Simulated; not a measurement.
# PTb, a composed functional: a self-consistent calculation at fixed positions

Program: an electronic-structure code (development build), plane waves with its own PAW datasets. The cell is a known structure type with other elements put in, then strained and with its atoms displaced. It was generated, and needn't be a real material.

## Input

Lengths are in Å, energies in eV and positions fractional. Keys for the starting density, mixing and convergence are left out.

```yaml
crystal:
  lattice:
    - [0.002139, 2.837679, 2.843274]
    - [2.843396, -0.002669, 2.848083]
    - [2.84376, 2.842851, -0.003033]
  atoms:
    - { symbol: P, position: [0.941035, 0.989942, 0.918213] }
    - { symbol: Tb, position: [0.559557, 0.505412, 0.46361] }
kpoints:
  mp_grid: { grid: [6, 6, 6], shift: [0.5, 0.5, 0.5] }
magnetization:
  spin_polarized: false
scf:
  occupations: { method: gaussian, width: 0.1219 }
  lower_state_search: "off"
hamiltonian:
  pseudopotentials: { kind: paw }
  xc: { exchange: pbe, correlation: lda }
basis:
  ecutwfc: 420
```

## Result

- Free energy: -10786.7973 eV per cell, -5393.3986 eV per atom (its zero depends on the PAW datasets)
- Energy extrapolated to zero smearing: -10786.7849 eV per cell
- Valence electrons: 24
- k-points at the start of the run: 108
- Spin: not polarised

Electrons near each atom are the smooth valence density's integral over a sphere (radii in Å: P 1.39, Tb 1.40). The spheres may overlap, only waves up to 11 Å⁻¹ are summed, and the values aren't ionic charges.

| Atom | Electrons |
|---|---|
| P 1 | 4.82 |
| Tb 2 | 17.04 |

Long-wave Fourier components of the smooth valence density, as its integral over the cell times exp(-iG·r), in electrons:

| h k l | d, Å | Re | Im |
|---|---|---|---|
| 0 0 1 | 3.287 | -10.1 | -1.68 |
| 0 1 0 | 3.286 | -10.1 | 0.57 |
| 1 1 1 | 3.282 | -10.9 | 4.13 |
| 1 0 0 | 3.279 | -9.44 | 5.41 |
| 1 1 0 | 2.847 | 11.8 | -3.66 |
| 0 1 1 | 2.842 | 12.4 | 3.11 |
| 1 0 1 | 2.842 | 12.0 | -0.26 |
| 0 1 -1 | 2.014 | 7.73 | -2.14 |
| 1 2 1 | 2.012 | 7.75 | -1.36 |
| 1 0 -1 | 2.011 | 6.69 | -4.43 |
| 1 1 2 | 2.010 | 7.75 | 0.71 |
| 1 -1 0 | 2.009 | 7.56 | -2.48 |
| 2 1 1 | 2.009 | 6.64 | -3.73 |
| 1 2 0 | 1.718 | -5.60 | 2.58 |

This state isn't known to be the ground state.
